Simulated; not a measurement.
# TiTe, r2SCAN: a self-consistent calculation at fixed positions

Program: an electronic-structure code (development build), plane waves with its own PAW datasets. The cell is a known structure type with other elements put in, at an estimated volume. It was generated, and needn't be a real material.

## Input

Lengths are in Å, energies in eV and positions fractional. Keys for the starting density, mixing and convergence are left out.

```yaml
crystal:
  lattice:
    - [0.0, 3.32378948, 3.32378948]
    - [3.32378948, 0.0, 3.32378948]
    - [3.32378948, 3.32378948, 0.0]
  atoms:
    - { symbol: Ti, position: [0.0, 0.0, 0.0], spin: 2.0 }
    - { symbol: Te, position: [0.25, 0.25, 0.25] }
kpoints:
  mp_grid: { grid: [5, 5, 5], shift: [0.0, 0.0, 0.0] }
magnetization:
  spin_polarized: true
scf:
  occupations: { method: fermi_dirac }
hamiltonian:
  pseudopotentials: { kind: paw }
  xc: r2scan
basis:
  ecutwfc: 500
```

## Result

- Free energy: -9500.0180 eV per cell, -4750.0090 eV per atom (its zero depends on the PAW datasets)
- Energy extrapolated to zero smearing: -9500.0037 eV per cell
- Valence electrons: 28
- k-points at the start of the run: 10
- Spin: collinear
- Total spin moment of the cell: about 2.0 μB

Electrons near each atom are the smooth valence density's integral over a sphere (radii in Å: Ti 1.40, Te 1.40). The spheres may overlap, only waves up to 11 Å⁻¹ are summed, and the values aren't ionic charges. The spin moments are the program's own, from other spheres that don't overlap.

| Atom | Electrons | Spin moment, μB |
|---|---|---|
| Ti 1 | 10.59 | 1.70 |
| Te 2 | 14.24 | -0.07 |

Long-wave Fourier components of the smooth valence density, as its integral over the cell times exp(-iG·r), in electrons:

| h k l | d, Å | Re | Im |
|---|---|---|---|
| 0 0 1 | 3.838 | 8.52 | -11.4 |
| 0 1 0 | 3.838 | 8.52 | -11.4 |
| 1 0 0 | 3.838 | 8.52 | -11.4 |
| 1 1 1 | 3.838 | 8.52 | 11.4 |
| 0 1 1 | 3.324 | -2.35 | 0.00 |
| 1 0 1 | 3.324 | -2.35 | 0.00 |
| 1 1 0 | 3.324 | -2.35 | 0.00 |
| 0 1 -1 | 2.350 | 13.2 | 0.00 |
| 1 0 -1 | 2.350 | 13.2 | 0.00 |
| 1 1 2 | 2.350 | 13.2 | 0.00 |
| 1 2 1 | 2.350 | 13.2 | 0.00 |
| 1 -1 0 | 2.350 | 13.2 | 0.00 |
| 2 1 1 | 2.350 | 13.2 | 0.00 |
| 0 1 2 | 2.004 | 4.95 | 5.89 |

This state isn't known to be the ground state.
